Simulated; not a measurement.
# Pd3Mg3Ge3, r2SCAN: a self-consistent calculation at fixed positions

Program: an electronic-structure code (development build), plane waves with its own PAW datasets. The cell is a known structure type with other elements put in, then strained and with its atoms displaced. It was generated, and needn't be a real material.

## Input

Lengths are in Å, energies in eV and positions fractional. Keys for the starting density, mixing and convergence are left out.

```yaml
crystal:
  lattice:
    - [6.790656, 0.132545, 0.129125]
    - [-3.28054, 5.696969, -0.241317]
    - [0.072351, -0.11436, 3.587125]
  atoms:
    - { symbol: Pd, position: [0.266622, 0.005516, 0.499312] }
    - { symbol: Pd, position: [0.723898, 0.743023, 0.493749] }
    - { symbol: Pd, position: [0.002895, 0.255757, 0.48298] }
    - { symbol: Mg, position: [0.588226, 0.002354, 0.996209] }
    - { symbol: Mg, position: [0.421771, 0.413036, 0.994193] }
    - { symbol: Mg, position: [0.996407, 0.600433, 0.016204] }
    - { symbol: Ge, position: [0.328934, 0.647962, 0.489761] }
    - { symbol: Ge, position: [0.667176, 0.351589, 0.481149] }
    - { symbol: Ge, position: [0.015165, 0.024768, 0.993837] }
kpoints:
  mp_grid: { grid: [3, 3, 5], shift: [0.5, 0.0, 0.5] }
magnetization:
  spin_polarized: false
scf:
  occupations: { method: fermi_dirac }
  lower_state_search: "off"
hamiltonian:
  pseudopotentials: { kind: paw }
  xc: r2scan
basis:
  ecutwfc: 500
```

## Result

- Free energy: -39648.3747 eV per cell, -4405.3750 eV per atom (its zero depends on the PAW datasets)
- Energy extrapolated to zero smearing: -39648.3222 eV per cell
- Valence electrons: 126
- k-points at the start of the run: 23
- Spin: not polarised

Electrons near each atom are the smooth valence density's integral over a sphere (radii in Å: Pd 1.40, Mg 1.40, Ge 1.40). The spheres may overlap, only waves up to 11 Å⁻¹ are summed, and the values aren't ionic charges.

| Atom | Electrons |
|---|---|
| Pd 1 | 17.54 |
| Pd 2 | 17.57 |
| Pd 3 | 17.67 |
| Mg 4 | 9.04 |
| Mg 5 | 9.24 |
| Mg 6 | 9.04 |
| Ge 7 | 13.31 |
| Ge 8 | 13.33 |
| Ge 9 | 13.47 |

Long-wave Fourier components of the smooth valence density, as its integral over the cell times exp(-iG·r), in electrons:

| h k l | d, Å | Re | Im |
|---|---|---|---|
| 1 0 0 | 5.951 | 5.41 | -1.07 |
| 0 1 0 | 5.751 | 6.13 | -2.01 |
| 1 -1 0 | 5.739 | 10.8 | 1.24 |
| 0 0 1 | 3.580 | -27.2 | -3.85 |
| 1 1 0 | 3.398 | 7.01 | -15.6 |
| 2 -1 0 | 3.391 | 5.66 | 12.9 |
| 1 -2 0 | 3.280 | 7.50 | -8.35 |
| 1 -1 1 | 3.132 | 2.71 | -0.42 |
| 0 1 -1 | 3.130 | 6.40 | -2.85 |
| 1 0 1 | 3.072 | 6.32 | -0.94 |
| 1 0 -1 | 3.063 | 4.44 | 1.15 |
| 2 0 0 | 2.975 | 2.61 | -3.98 |
| 0 1 1 | 2.956 | 5.07 | 1.18 |
| 1 -1 -1 | 2.951 | 2.20 | -3.10 |

This state isn't known to be the ground state.
